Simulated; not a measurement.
# P8Cu4, a composed functional: a self-consistent calculation at fixed positions

Program: an electronic-structure code (development build), plane waves with its own PAW datasets. The cell is strained, with displaced atoms. It was generated, and needn't be a real material.

## Input

Lengths are in Å, energies in eV and positions fractional. Keys for the starting density, mixing and convergence are left out.

```yaml
crystal:
  lattice:
    - [5.907885, 0.022035, -0.049393]
    - [0.018256, 4.881001, 0.005168]
    - [2.894306, 0.01848, 7.067195]
  atoms:
    - { symbol: P, position: [0.82728, 0.117322, 0.581125] }
    - { symbol: P, position: [0.680882, 0.595, 0.877621] }
    - { symbol: P, position: [0.147952, 0.865956, 0.413395] }
    - { symbol: P, position: [0.346139, 0.345039, 0.051291] }
    - { symbol: Cu, position: [0.718641, 0.443556, 0.383979] }
    - { symbol: Cu, position: [0.765657, 0.958121, 0.083355] }
    - { symbol: Cu, position: [0.303829, 0.530491, 0.586039] }
    - { symbol: Cu, position: [0.250621, 0.035286, 0.908045] }
    - { symbol: P, position: [0.549411, 0.787386, 0.719235] }
    - { symbol: P, position: [0.920158, 0.275484, 0.778567] }
    - { symbol: P, position: [0.454051, 0.185666, 0.290175] }
    - { symbol: P, position: [0.006651, 0.776366, 0.20428] }
kpoints:
  mp_grid: { grid: [4, 4, 3], shift: [0.5, 0.5, 0.0] }
magnetization:
  spin_polarized: false
scf:
  occupations: { method: fermi_dirac, width: 0.1227 }
  lower_state_search: "off"
hamiltonian:
  pseudopotentials: { kind: paw }
  xc: { exchange: rpbe, correlation: pbe }
basis:
  ecutwfc: 420
```

## Result

- Free energy: -32590.9981 eV per cell, -2715.9165 eV per atom (its zero depends on the PAW datasets)
- Energy extrapolated to zero smearing: -32590.9788 eV per cell
- Valence electrons: 116
- k-points at the start of the run: 24
- Spin: not polarised

Electrons near each atom are the smooth valence density's integral over a sphere (radii in Å: P 1.39, Cu 1.40). The spheres may overlap, only waves up to 11 Å⁻¹ are summed, and the values aren't ionic charges.

| Atom | Electrons |
|---|---|
| P 1 | 5.14 |
| P 2 | 5.37 |
| P 3 | 4.87 |
| P 4 | 4.77 |
| Cu 5 | 18.60 |
| Cu 6 | 18.80 |
| Cu 7 | 18.46 |
| Cu 8 | 18.91 |
| P 9 | 5.23 |
| P 10 | 5.20 |
| P 11 | 4.75 |
| P 12 | 4.83 |

Long-wave Fourier components of the smooth valence density, as its integral over the cell times exp(-iG·r), in electrons:

| h k l | d, Å | Re | Im |
|---|---|---|---|
| 0 0 1 | 7.091 | 1.65 | -0.33 |
| 1 0 0 | 5.486 | -7.40 | 2.89 |
| 1 0 1 | 5.421 | 33.2 | -1.41 |
| 0 1 0 | 4.881 | 2.46 | -2.42 |
| 0 1 1 | 4.025 | 44.1 | 1.82 |
| 0 1 -1 | 4.016 | 45.8 | 1.08 |
| 1 0 -1 | 3.722 | -21.5 | 3.51 |
| 1 0 2 | 3.661 | -1.98 | -6.88 |
| 1 1 0 | 3.658 | 12.0 | 0.69 |
| 1 1 1 | 3.641 | -11.8 | -2.56 |
| 1 -1 0 | 3.635 | 10.9 | -2.27 |
| 1 -1 1 | 3.613 | -0.99 | -1.83 |
| 0 0 2 | 3.546 | 18.9 | 3.29 |
| 1 1 -1 | 2.964 | -27.3 | 0.58 |

This state isn't known to be the ground state.
